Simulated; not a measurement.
# O2Na5CuAl, a composed functional: a self-consistent calculation at fixed positions

Program: an electronic-structure code (development build), plane waves with its own PAW datasets. The cell is a known structure type with other elements put in, at an estimated volume. It was generated, and needn't be a real material.

## Input

Lengths are in Å, energies in eV and positions fractional. Keys for the starting density, mixing and convergence are left out.

```yaml
crystal:
  lattice:
    - [4.550747, 0.0, 0.0]
    - [0.0, 4.550747, 0.0]
    - [0.0, 0.0, 8.193244]
  atoms:
    - { symbol: O, position: [0.0, 0.0, 0.2198] }
    - { symbol: O, position: [0.0, 0.0, 0.7802] }
    - { symbol: Na, position: [0.5, 0.0, 0.2622] }
    - { symbol: Na, position: [0.0, 0.5, 0.2622] }
    - { symbol: Na, position: [0.5, 0.0, 0.7378] }
    - { symbol: Na, position: [0.0, 0.5, 0.7378] }
    - { symbol: Cu, position: [0.0, 0.0, 0.0] }
    - { symbol: Na, position: [0.0, 0.0, 0.5] }
    - { symbol: Al, position: [0.5, 0.5, 0.5] }
kpoints:
  mp_grid: { grid: [3, 3, 1], shift: [0, 0, 0] }
magnetization:
  spin_polarized: false
scf:
  occupations: { method: fermi_dirac }
hamiltonian:
  pseudopotentials: { kind: paw }
  xc: { preset: r2scan0, exx: 0.198 }
basis:
  ecutwfc: 500
```

## Result

The hybrid ran on the mesh above. Its free energy and density were then corrected to a 4×4×3 mesh, by adding the change that an r2SCAN run showed between the two meshes.

- Free energy: -15748.3067 eV per cell, -1749.8119 eV per atom (its zero depends on the PAW datasets)
- Valence electrons: 79
- k-points at the start of the run: 3
- Spin: not polarised

Electrons near each atom are the smooth valence density's integral over a sphere (radii in Å: O 0.95, Na 1.40, Cu 1.40, Al 1.40). The spheres may overlap, only waves up to 11 Å⁻¹ are summed, and the values aren't ionic charges.

| Atom | Electrons |
|---|---|
| O 1 | 5.70 |
| O 2 | 5.70 |
| Na 3 | 8.44 |
| Na 4 | 8.44 |
| Na 5 | 8.44 |
| Na 6 | 8.44 |
| Cu 7 | 19.23 |
| Na 8 | 8.48 |
| Al 9 | 1.87 |

Long-wave Fourier components of the smooth valence density, as its integral over the cell times exp(-iG·r), in electrons:

| h k l | d, Å | Re | Im |
|---|---|---|---|
| 0 0 1 | 8.193 | 6.79 | 0.00 |
| 0 1 0 | 4.551 | 34.1 | 0.00 |
| 1 0 0 | 4.551 | 34.1 | 0.00 |
| 0 0 2 | 4.097 | -14.2 | 0.00 |
| 0 1 1 | 3.978 | 12.0 | 0.00 |
| 0 1 -1 | 3.978 | 12.0 | 0.00 |
| 1 0 1 | 3.978 | 12.0 | 0.00 |
| 1 0 -1 | 3.978 | 12.0 | 0.00 |
| 1 1 0 | 3.218 | 4.51 | 0.00 |
| 1 -1 0 | 3.218 | 4.51 | 0.00 |
| 0 1 2 | 3.045 | 12.1 | 0.00 |
| 0 1 -2 | 3.045 | 12.1 | 0.00 |
| 1 0 2 | 3.045 | 12.1 | 0.00 |
| 1 0 -2 | 3.045 | 12.1 | 0.00 |

This state isn't known to be the ground state.
